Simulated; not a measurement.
# Bi2Se3, PBE: a self-consistent calculation at fixed positions

Program: an electronic-structure code (development build), plane waves with its own PAW datasets. The cell is a known structure type with other elements put in, at an estimated volume. It was generated, and needn't be a real material.

## Input

Lengths are in Å, energies in eV and positions fractional. Keys for the starting density, mixing and convergence are left out.

```yaml
crystal:
  lattice:
    - [4.180875, 0.0, 0.0]
    - [-2.090437, 3.620746, 0.0]
    - [-2.090437, 1.206915, 9.69024]
  atoms:
    - { symbol: Bi, position: [0.4, 0.6, 0.2] }
    - { symbol: Bi, position: [0.6, 0.4, 0.8] }
    - { symbol: Se, position: [0.0, 0.0, 0.0] }
    - { symbol: Se, position: [0.2095, 0.7905, 0.6285] }
    - { symbol: Se, position: [0.7905, 0.2095, 0.3715] }
kpoints:
  mp_grid: { grid: [5, 5, 2], shift: [0.0, 0.0, 0.0] }
magnetization:
  spin_polarized: false
scf:
  occupations: { method: fermi_dirac }
  lower_state_search: "off"
hamiltonian:
  pseudopotentials: { kind: paw }
  xc: pbe
basis:
  ecutwfc: 420
```

## Result

- Free energy: -41202.1890 eV per cell, -8240.4378 eV per atom (its zero depends on the PAW datasets)
- Energy extrapolated to zero smearing: -41202.1859 eV per cell
- Valence electrons: 78
- k-points at the start of the run: 18
- Spin: not polarised

Electrons near each atom are the smooth valence density's integral over a sphere (radii in Å: Bi 1.40, Se 1.40). The spheres may overlap, only waves up to 11 Å⁻¹ are summed, and the values aren't ionic charges.

| Atom | Electrons |
|---|---|
| Bi 1 | 12.63 |
| Bi 2 | 12.63 |
| Se 3 | 14.96 |
| Se 4 | 14.84 |
| Se 5 | 14.84 |

Long-wave Fourier components of the smooth valence density, as its integral over the cell times exp(-iG·r), in electrons:

| h k l | d, Å | Re | Im |
|---|---|---|---|
| 0 0 1 | 9.690 | 2.69 | 0.00 |
| 0 0 2 | 4.845 | -5.76 | 0.00 |
| 1 0 0 | 3.593 | 3.16 | 0.00 |
| 1 -1 -1 | 3.593 | 3.16 | 0.00 |
| 0 1 0 | 3.593 | 3.16 | 0.00 |
| 1 0 -1 | 3.513 | -3.29 | 0.00 |
| 1 -1 0 | 3.513 | -3.29 | 0.00 |
| 0 1 1 | 3.513 | -3.29 | 0.00 |
| 1 0 1 | 3.241 | 9.75 | 0.00 |
| 1 -1 -2 | 3.241 | 9.75 | 0.00 |
| 0 1 -1 | 3.241 | 9.75 | 0.00 |
| 0 0 3 | 3.230 | 15.0 | 0.00 |
| 1 0 -2 | 3.074 | 48.2 | 0.00 |
| 1 -1 1 | 3.074 | 48.2 | 0.00 |

This state isn't known to be the ground state.
